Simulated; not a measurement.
# SiC2OH7Br, PBE: a self-consistent calculation at fixed positions

Program: an electronic-structure code (development build), plane waves with its own PAW datasets. The system is an isolated atom, molecule or cluster in a periodic box.

## Input

Lengths are in Å, energies in eV and positions fractional. Keys for the starting density, mixing and convergence are left out.

```yaml
crystal:
  lattice:
    - [12.66519, 0.0, 0.0]
    - [0.0, 12.269765, 0.0]
    - [0.0, 0.0, 13.654453]
  atoms:
    - { symbol: Si, position: [0.407847395, 0.506229257, 0.440268588] }
    - { symbol: C, position: [0.496405974, 0.565708638, 0.535472989] }
    - { symbol: O, position: [0.592692138, 0.509544733, 0.54826138] }
    - { symbol: C, position: [0.576277619, 0.415949513, 0.609490906] }
    - { symbol: H, position: [0.345177636, 0.59022938, 0.412998243] }
    - { symbol: Br, position: [0.512535461, 0.439852595, 0.320169581] }
    - { symbol: H, position: [0.35386581, 0.422963678, 0.481241979] }
    - { symbol: H, position: [0.515238473, 0.643698107, 0.527501303] }
    - { symbol: H, position: [0.45025791, 0.556241317, 0.614051194] }
    - { symbol: H, position: [0.51952217, 0.361852728, 0.574045719] }
    - { symbol: H, position: [0.654822364, 0.356301893, 0.611543754] }
    - { symbol: H, position: [0.556754012, 0.437488607, 0.679830419] }
kpoints:
  mp_grid: { grid: [1, 1, 1], shift: [0.0, 0.0, 0.0] }
magnetization:
  spin_polarized: false
scf:
  occupations: { method: fermi_dirac }
  lower_state_search: "off"
hamiltonian:
  pseudopotentials: { kind: paw }
  xc: pbe
basis:
  ecutwfc: 420
```

## Result

- Free energy: -4598.8073 eV per cell, -383.2339 eV per atom (its zero depends on the PAW datasets)
- Energy extrapolated to zero smearing: -4598.8073 eV per cell
- Valence electrons: 32
- k-points at the start of the run: 1
- Spin: not polarised

Electrons near each atom are the smooth valence density's integral over a sphere (radii in Å: Si 1.40, C 1.06, O 0.95, H 0.66, Br 1.40). The spheres may overlap, only waves up to 11 Å⁻¹ are summed, and the values aren't ionic charges.

| Atom | Electrons |
|---|---|
| Si 1 | 4.36 |
| C 2 | 4.70 |
| O 3 | 5.95 |
| C 4 | 4.66 |
| H 5 | 0.81 |
| Br 6 | 6.12 |
| H 7 | 0.81 |
| H 8 | 1.01 |
| H 9 | 0.74 |
| H 10 | 0.89 |
| H 11 | 0.73 |
| H 12 | 0.97 |

Long-wave Fourier components of the smooth valence density, as its integral over the cell times exp(-iG·r), in electrons:

| h k l | d, Å | Re | Im |
|---|---|---|---|
| 0 0 1 | 13.655 | -24.3 | -0.32 |
| 1 0 0 | 12.665 | -27.4 | 3.02 |
| 0 1 0 | 12.270 | -28.0 | -3.06 |
| 1 0 1 | 9.286 | 17.1 | -1.62 |
| 1 0 -1 | 9.286 | 24.0 | -2.69 |
| 0 1 1 | 9.126 | 20.9 | 1.46 |
| 0 1 -1 | 9.126 | 21.7 | 0.42 |
| 1 1 0 | 8.812 | 25.8 | -0.09 |
| 1 -1 0 | 8.812 | 22.2 | -5.13 |
| 1 1 1 | 7.404 | -15.6 | 1.36 |
| 1 1 -1 | 7.404 | -22.9 | 1.25 |
| 1 -1 1 | 7.404 | -14.6 | 1.16 |
| 1 -1 -1 | 7.404 | -19.0 | 3.85 |
| 0 0 2 | 6.827 | 9.50 | -4.08 |

This state isn't known to be the ground state.
